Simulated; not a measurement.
# O6Sr6Ge2P2, a composed functional: a self-consistent calculation at fixed positions

Program: an electronic-structure code (development build), plane waves with its own PAW datasets. The cell is a known structure type with other elements put in, at an estimated volume. It was generated, and needn't be a real material.

## Input

Lengths are in Å, energies in eV and positions fractional. Keys for the starting density, mixing and convergence are left out.

```yaml
crystal:
  lattice:
    - [5.363026, 0.0, 0.0]
    - [-2.681513, 4.644519, 0.0]
    - [0.0, 0.0, 12.957332]
  atoms:
    - { symbol: O, position: [0.51558, 0.03116, 0.25] }
    - { symbol: O, position: [0.48442, 0.51558, 0.75] }
    - { symbol: O, position: [0.96884, 0.48442, 0.25] }
    - { symbol: O, position: [0.48442, 0.96884, 0.75] }
    - { symbol: O, position: [0.51558, 0.48442, 0.25] }
    - { symbol: O, position: [0.03116, 0.51558, 0.75] }
    - { symbol: Sr, position: [0.0, 0.0, 0.25] }
    - { symbol: Sr, position: [0.0, 0.0, 0.75] }
    - { symbol: Sr, position: [0.3333, 0.6667, 0.10001] }
    - { symbol: Sr, position: [0.6666, 0.3333, 0.60001] }
    - { symbol: Sr, position: [0.3333, 0.6667, 0.39999] }
    - { symbol: Sr, position: [0.6667, 0.3334, 0.89999] }
    - { symbol: Ge, position: [0.3333, 0.6667, 0.75] }
    - { symbol: Ge, position: [0.6666, 0.3333, 0.25] }
    - { symbol: P, position: [0.0, 0.0, 0.0] }
    - { symbol: P, position: [0.0, 0.0, 0.5] }
kpoints:
  mp_grid: { grid: [4, 4, 2], shift: [0.0, 0.0, 0.5] }
magnetization:
  spin_polarized: false
scf:
  occupations: { method: cold, width: 0.0381 }
  lower_state_search: "off"
hamiltonian:
  pseudopotentials: { kind: paw }
  xc: { exchange: { b88: 0.86, pbe: 0.14 }, correlation: lyp }
basis:
  ecutwfc: 420
```

## Result

- Free energy: -34862.3613 eV per cell, -2178.8976 eV per atom (its zero depends on the PAW datasets)
- Energy extrapolated to zero smearing: -34862.3605 eV per cell
- Valence electrons: 134
- k-points at the start of the run: 16
- Spin: not polarised

Electrons near each atom are the smooth valence density's integral over a sphere (radii in Å: O 0.95, Sr 1.40, Ge 1.40, P 1.39). The spheres may overlap, only waves up to 11 Å⁻¹ are summed, and the values aren't ionic charges.

| Atom | Electrons |
|---|---|
| O 1 | 6.24 |
| O 2 | 6.24 |
| O 3 | 6.24 |
| O 4 | 6.24 |
| O 5 | 6.24 |
| O 6 | 6.24 |
| Sr 7 | 8.12 |
| Sr 8 | 8.12 |
| Sr 9 | 8.06 |
| Sr 10 | 8.06 |
| Sr 11 | 8.06 |
| Sr 12 | 8.06 |
| Ge 13 | 19.56 |
| Ge 14 | 19.56 |
| P 15 | 4.33 |
| P 16 | 4.33 |

Long-wave Fourier components of the smooth valence density, as its integral over the cell times exp(-iG·r), in electrons:

| h k l | d, Å | Re | Im |
|---|---|---|---|
| 0 0 2 | 6.479 | -56.8 | 0.00 |
| 0 1 0 | 4.644 | -15.4 | 0.00 |
| 1 0 0 | 4.644 | -15.4 | -0.01 |
| 1 -1 0 | 4.644 | -15.4 | -0.01 |
| 0 1 1 | 4.372 | -10.3 | 0.00 |
| 0 1 -1 | 4.372 | 10.2 | 0.00 |
| 1 0 1 | 4.372 | 10.2 | 0.01 |
| 1 0 -1 | 4.372 | -10.2 | 0.00 |
| 1 -1 1 | 4.372 | -10.2 | 0.00 |
| 1 -1 -1 | 4.372 | 10.2 | 0.00 |
| 0 1 2 | 3.775 | 11.3 | 0.00 |
| 0 1 -2 | 3.775 | 11.3 | 0.00 |
| 1 0 2 | 3.775 | 11.3 | 0.01 |
| 1 0 -2 | 3.775 | 11.3 | 0.00 |

This state isn't known to be the ground state.
